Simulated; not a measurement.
# InAg2La, HSE06: a self-consistent calculation at fixed positions

Program: an electronic-structure code (development build), plane waves with its own PAW datasets. The cell is a known structure type with other elements put in, at an estimated volume. It was generated, and needn't be a real material.

## Input

Lengths are in Å, energies in eV and positions fractional. Keys for the starting density, mixing and convergence are left out.

```yaml
crystal:
  lattice:
    - [0.0, 3.560903, 3.560903]
    - [3.560903, 0.0, 3.560903]
    - [3.560903, 3.560903, 0.0]
  atoms:
    - { symbol: In, position: [0.0, 0.0, 0.0] }
    - { symbol: Ag, position: [0.25, 0.25, 0.25] }
    - { symbol: Ag, position: [0.75, 0.75, 0.75] }
    - { symbol: La, position: [0.5, 0.5, 0.5] }
kpoints:
  mp_grid: { grid: [3, 3, 3], shift: [0, 0, 0] }
magnetization:
  spin_polarized: false
scf:
  occupations: { method: fermi_dirac, width: 0.0881 }
hamiltonian:
  pseudopotentials: { kind: paw }
  xc: hse06
basis:
  ecutwfc: 420
```

## Result

The hybrid ran on the mesh above. Its free energy and density were then corrected to a 5×5×5 mesh, by adding the change that a PBE run showed between the two meshes.

- Free energy: -27045.5336 eV per cell, -6761.3834 eV per atom (its zero depends on the PAW datasets)
- Valence electrons: 62
- k-points at the start of the run: 4
- Spin: not polarised

Electrons near each atom are the smooth valence density's integral over a sphere (radii in Å: In 1.40, Ag 1.40, La 1.40). The spheres may overlap, only waves up to 11 Å⁻¹ are summed, and the values aren't ionic charges.

| Atom | Electrons |
|---|---|
| In 1 | 11.45 |
| Ag 2 | 18.14 |
| Ag 3 | 18.14 |
| La 4 | 8.21 |

Long-wave Fourier components of the smooth valence density, as its integral over the cell times exp(-iG·r), in electrons:

| h k l | d, Å | Re | Im |
|---|---|---|---|
| 0 0 1 | 4.112 | 3.42 | 0.00 |
| 0 1 0 | 4.112 | 3.42 | 0.00 |
| 1 0 0 | 4.112 | 3.42 | 0.00 |
| 1 1 1 | 4.112 | 3.42 | 0.00 |
| 0 1 1 | 3.561 | -14.4 | 0.00 |
| 1 0 1 | 3.561 | -14.4 | 0.00 |
| 1 1 0 | 3.561 | -14.4 | 0.00 |
| 1 2 1 | 2.518 | 30.9 | 0.00 |
| 2 1 1 | 2.518 | 30.9 | 0.00 |
| 0 1 -1 | 2.518 | 30.9 | 0.00 |
| 1 0 -1 | 2.518 | 30.9 | 0.00 |
| 1 1 2 | 2.518 | 30.9 | 0.00 |
| 1 -1 0 | 2.518 | 30.9 | 0.00 |
| 0 1 2 | 2.147 | 3.39 | 0.00 |

This state isn't known to be the ground state.
